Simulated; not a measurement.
# TeHf, PBE with spin-orbit coupling: a self-consistent calculation at fixed positions

Program: an electronic-structure code (development build), plane waves with its own PAW datasets. The cell is a known structure type with other elements put in, at an estimated volume. It was generated, and needn't be a real material.

## Input

Lengths are in Å, energies in eV and positions fractional. Keys for the starting density, mixing and convergence are left out.

```yaml
crystal:
  lattice:
    - [3.574722, 0.0, 0.0]
    - [0.0, 3.574722, 0.0]
    - [0.0, 0.0, 3.574722]
  atoms:
    - { symbol: Te, position: [0.5, 0.5, 0.5] }
    - { symbol: Hf, position: [0.0, 0.0, 0.0] }
kpoints:
  mp_grid: { grid: [5, 5, 5], shift: [0.0, 0.0, 0.0] }
magnetization:
  noncollinear: true
  spin_orbit: true
scf:
  occupations: { method: fermi_dirac, width: 0.0893 }
hamiltonian:
  pseudopotentials: { kind: paw_fr }
  xc: pbe
basis:
  ecutwfc: 420
```

## Result

- Free energy: -22723.6663 eV per cell, -11361.8332 eV per atom (its zero depends on the PAW datasets)
- Energy extrapolated to zero smearing: -22723.6530 eV per cell
- Valence electrons: 42
- k-points at the start of the run: 10
- Spin: spinor wavefunctions, with every site's spin moment under 0.01 μB

Electrons near each atom are the smooth valence density's integral over a sphere (radii in Å: Te 1.40, Hf 1.40). The spheres may overlap, only waves up to 11 Å⁻¹ are summed, and the values aren't ionic charges.

| Atom | Electrons |
|---|---|
| Te 1 | 14.25 |
| Hf 2 | 23.87 |

Long-wave Fourier components of the smooth valence density, as its integral over the cell times exp(-iG·r), in electrons:

| h k l | d, Å | Re | Im |
|---|---|---|---|
| 0 0 1 | 3.575 | 8.47 | 0.00 |
| 0 1 0 | 3.575 | 8.47 | 0.00 |
| 1 0 0 | 3.575 | 8.47 | 0.00 |
| 0 1 1 | 2.528 | 23.2 | 0.00 |
| 0 1 -1 | 2.528 | 23.2 | 0.00 |
| 1 0 1 | 2.528 | 23.2 | 0.00 |
| 1 0 -1 | 2.528 | 23.2 | 0.00 |
| 1 1 0 | 2.528 | 23.2 | 0.00 |
| 1 -1 0 | 2.528 | 23.2 | 0.00 |
| 1 1 1 | 2.064 | 6.29 | 0.00 |
| 1 1 -1 | 2.064 | 6.29 | 0.00 |
| 1 -1 1 | 2.064 | 6.29 | 0.00 |
| 1 -1 -1 | 2.064 | 6.29 | 0.00 |
| 0 0 2 | 1.787 | 15.7 | 0.00 |

This state isn't known to be the ground state.
